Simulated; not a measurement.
# O4Ag2K2Na4, a composed functional: a self-consistent calculation at fixed positions

Program: an electronic-structure code (development build), plane waves with its own PAW datasets. The cell is a known structure type with other elements put in, at an estimated volume, with no exact symmetry. It was generated, and needn't be a real material.

## Input

Lengths are in Å, energies in eV and positions fractional. Keys for the starting density, mixing and convergence are left out.

```yaml
crystal:
  lattice:
    - [10.25323263, 0.043032, -0.02509316]
    - [0.02295928, 5.48792138, 0.02351477]
    - [-0.00978664, 0.01718918, 4.01510274]
  atoms:
    - { symbol: O, position: [0.138945, 0.750443, 0.02933] }
    - { symbol: O, position: [0.85271, 0.231243, 0.002983] }
    - { symbol: O, position: [0.649617, 0.748227, 0.462347] }
    - { symbol: O, position: [0.356208, 0.283299, 0.48714] }
    - { symbol: Ag, position: [0.000608, 0.99103, 0.967195] }
    - { symbol: Ag, position: [0.498361, 0.488065, 0.506062] }
    - { symbol: K, position: [0.999634, 0.515873, 0.488286] }
    - { symbol: K, position: [0.48885, 0.989903, 0.979797] }
    - { symbol: Na, position: [0.276061, 0.396288, 0.983868] }
    - { symbol: Na, position: [0.742843, 0.60719, 0.985227] }
    - { symbol: Na, position: [0.756687, 0.102596, 0.474974] }
    - { symbol: Na, position: [0.246841, 0.887305, 0.476463] }
kpoints:
  mp_grid: { grid: [2, 4, 5], shift: [0.0, 0.5, 0.5] }
magnetization:
  spin_polarized: false
scf:
  occupations: { method: fermi_dirac }
  lower_state_search: "off"
hamiltonian:
  pseudopotentials: { kind: paw }
  xc: { exchange: { slater: 0.12, rpbe: 0.88 }, correlation: pbesol }
basis:
  ecutwfc: 420
```

## Result

- Free energy: -26463.5841 eV per cell, -2205.2987 eV per atom (its zero depends on the PAW datasets)
- Energy extrapolated to zero smearing: -26463.5840 eV per cell
- Valence electrons: 116
- k-points at the start of the run: 20
- Spin: not polarised

Electrons near each atom are the smooth valence density's integral over a sphere (radii in Å: O 0.95, Ag 1.40, K 1.40, Na 1.40). The spheres may overlap, only waves up to 11 Å⁻¹ are summed, and the values aren't ionic charges.

| Atom | Electrons |
|---|---|
| O 1 | 5.61 |
| O 2 | 5.58 |
| O 3 | 5.56 |
| O 4 | 5.68 |
| Ag 5 | 18.39 |
| Ag 6 | 18.46 |
| K 7 | 7.87 |
| K 8 | 7.87 |
| Na 9 | 8.44 |
| Na 10 | 8.38 |
| Na 11 | 8.42 |
| Na 12 | 8.34 |

Long-wave Fourier components of the smooth valence density, as its integral over the cell times exp(-iG·r), in electrons:

| h k l | d, Å | Re | Im |
|---|---|---|---|
| 1 0 0 | 10.253 | -0.98 | -0.33 |
| 0 1 0 | 5.488 | -0.68 | 1.59 |
| 2 0 0 | 5.126 | 10.1 | 3.32 |
| 1 1 0 | 4.855 | 21.3 | 4.45 |
| 1 -1 0 | 4.821 | 20.9 | -1.75 |
| 0 0 1 | 4.015 | -0.17 | 0.42 |
| 2 1 0 | 3.762 | 22.4 | -0.97 |
| 1 0 -1 | 3.745 | 27.0 | -1.32 |
| 1 0 1 | 3.732 | 27.3 | 1.27 |
| 2 -1 0 | 3.731 | -22.5 | -1.23 |
| 3 0 0 | 3.418 | 3.36 | -3.67 |
| 0 1 1 | 3.254 | 18.6 | 1.96 |
| 0 1 -1 | 3.227 | 15.5 | 0.60 |
| 2 0 -1 | 3.168 | 1.93 | -3.48 |

This state isn't known to be the ground state.
